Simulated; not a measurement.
# Au4Yb2, PBE: a self-consistent calculation at fixed positions

Program: an electronic-structure code (development build), plane waves with its own PAW datasets. The cell matches entry 1510477 of the Crystallography Open Database, at 1.038 times its volume per atom.

## Input

Lengths are in Å, energies in eV and positions fractional. Keys for the starting density, mixing and convergence are left out.

```yaml
crystal:
  lattice:
    - [0.0, 0.0, 8.99298177]
    - [3.67814635, 0.0, 0.0]
    - [0.0, 3.67814635, 0.0]
  atoms:
    - { symbol: Au, position: [0.333, 0.0, 0.0] }
    - { symbol: Au, position: [0.833, 0.5, 0.5] }
    - { symbol: Au, position: [0.167, 0.5, 0.5] }
    - { symbol: Au, position: [0.667, 0.0, 0.0] }
    - { symbol: Yb, position: [0.0, 0.0, 0.0] }
    - { symbol: Yb, position: [0.5, 0.5, 0.5] }
kpoints:
  mp_grid: { grid: [2, 5, 5], shift: [0.0, 0.5, 0.5] }
magnetization:
  spin_polarized: true
scf:
  occupations: { method: fermi_dirac, width: 0.0196 }
hamiltonian:
  pseudopotentials: { kind: paw }
  xc: pbe
basis:
  ecutwfc: 420
```

## Result

- Free energy: -80191.6489 eV per cell, -13365.2748 eV per atom (its zero depends on the PAW datasets)
- Energy extrapolated to zero smearing: -80191.6452 eV per cell
- Valence electrons: 124
- k-points at the start of the run: 12
- Spin: collinear, with every site's spin moment under 0.01 μB

Electrons near each atom are the smooth valence density's integral over a sphere (radii in Å: Au 1.40, Yb 1.40). The spheres may overlap, only waves up to 11 Å⁻¹ are summed, and the values aren't ionic charges.

| Atom | Electrons |
|---|---|
| Au 1 | 17.88 |
| Au 2 | 17.88 |
| Au 3 | 17.88 |
| Au 4 | 17.88 |
| Yb 5 | 22.14 |
| Yb 6 | 22.14 |

Long-wave Fourier components of the smooth valence density, as its integral over the cell times exp(-iG·r), in electrons:

| h k l | d, Å | Re | Im |
|---|---|---|---|
| 2 0 0 | 4.497 | 9.04 | 0.00 |
| 1 0 1 | 3.404 | 9.34 | 0.00 |
| 1 0 -1 | 3.404 | 9.34 | 0.00 |
| 1 1 0 | 3.404 | 9.34 | 0.00 |
| 1 -1 0 | 3.404 | 9.34 | 0.00 |
| 0 1 1 | 2.601 | 70.5 | 0.00 |
| 0 1 -1 | 2.601 | 70.5 | 0.00 |
| 3 0 1 | 2.324 | 62.7 | 0.00 |
| 3 0 -1 | 2.324 | 62.7 | 0.00 |
| 3 1 0 | 2.324 | 62.7 | 0.00 |
| 3 -1 0 | 2.324 | 62.7 | 0.00 |
| 2 1 1 | 2.251 | 9.81 | 0.00 |
| 2 1 -1 | 2.251 | 9.81 | 0.00 |
| 2 -1 1 | 2.251 | 9.81 | 0.00 |

This state isn't known to be the ground state.
